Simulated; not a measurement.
# Cu2La2Se2O2, PBE +U with spin-orbit coupling: a self-consistent calculation at fixed positions

Program: an electronic-structure code (development build), plane waves with its own PAW datasets. The cell matches entry 1532344 of the Crystallography Open Database, at 1.024 times its volume per atom.

## Input

Lengths are in Å, energies in eV and positions fractional. Keys for the starting density, mixing and convergence are left out.

```yaml
crystal:
  lattice:
    - [4.099363, 0.0, 0.0]
    - [0.0, 4.099363, 0.0]
    - [0.0, 0.0, 8.867244]
  atoms:
    - { symbol: Cu, position: [0.25, 0.75, 0.5], spin: 1, spin_axis: [0.0, 0.0, 1.0] }
    - { symbol: Cu, position: [0.75, 0.25, 0.5], spin: 1, spin_axis: [0.0, 0.0, 1.0] }
    - { symbol: La, position: [0.25, 0.25, 0.1398] }
    - { symbol: La, position: [0.75, 0.75, 0.8602] }
    - { symbol: Se, position: [0.25, 0.25, 0.6698] }
    - { symbol: Se, position: [0.75, 0.75, 0.3302] }
    - { symbol: O, position: [0.25, 0.75, 0.0] }
    - { symbol: O, position: [0.75, 0.25, 0.0] }
kpoints:
  mp_grid: { grid: [5, 5, 2], shift: [0.5, 0.5, 0.5] }
magnetization:
  noncollinear: true
  spin_orbit: true
scf:
  occupations: { method: fermi_dirac }
hamiltonian:
  pseudopotentials: { kind: paw_fr }
  xc: pbe
  hubbard:
    projectors: all-electron-ortho-atomic
    sites: [{ species: Cu, l: d, u_eff: 4.07 }]
basis:
  ecutwfc: 420
```

## Result

- Free energy: -37845.8080 eV per cell, -4730.7260 eV per atom (its zero depends on the PAW datasets)
- Energy extrapolated to zero smearing: -37845.8080 eV per cell
- Valence electrons: 104
- k-points at the start of the run: 6
- Spin: spinor wavefunctions, with every site's spin moment under 0.01 μB

Electrons near each atom are the smooth valence density's integral over a sphere (radii in Å: Cu 1.40, La 1.40, Se 1.40, O 0.95). The spheres may overlap, only waves up to 11 Å⁻¹ are summed, and the values aren't ionic charges.

| Atom | Electrons |
|---|---|
| Cu 1 | 18.48 |
| Cu 2 | 18.48 |
| La 3 | 8.26 |
| La 4 | 8.26 |
| Se 5 | 15.18 |
| Se 6 | 15.18 |
| O 7 | 5.70 |
| O 8 | 5.70 |

Eigenvalues of the Hubbard occupation matrices (spin and orbital together):

- Cu 1 3d: 0.98 0.98 0.99 0.99 0.99 0.99 0.99 0.99 0.99 0.99
- Cu 2 3d: 0.98 0.98 0.99 0.99 0.99 0.99 0.99 0.99 0.99 0.99

Long-wave Fourier components of the smooth valence density, as its integral over the cell times exp(-iG·r), in electrons:

| h k l | d, Å | Re | Im |
|---|---|---|---|
| 0 0 1 | 8.867 | -27.5 | 0.00 |
| 0 0 2 | 4.434 | 27.6 | 0.00 |
| 0 1 1 | 3.721 | 13.2 | 0.00 |
| 0 1 -1 | 3.721 | -13.2 | 0.00 |
| 1 0 1 | 3.721 | 13.2 | 0.00 |
| 1 0 -1 | 3.721 | -13.2 | 0.00 |
| 0 1 2 | 3.010 | -26.4 | 0.00 |
| 0 1 -2 | 3.010 | 26.4 | 0.00 |
| 1 0 2 | 3.010 | -26.4 | 0.00 |
| 1 0 -2 | 3.010 | 26.4 | 0.00 |
| 0 0 3 | 2.956 | -5.36 | 0.00 |
| 1 1 0 | 2.899 | 8.79 | 0.00 |
| 1 -1 0 | 2.899 | -8.79 | 0.00 |
| 1 1 1 | 2.755 | -14.0 | 0.00 |

This state isn't known to be the ground state.
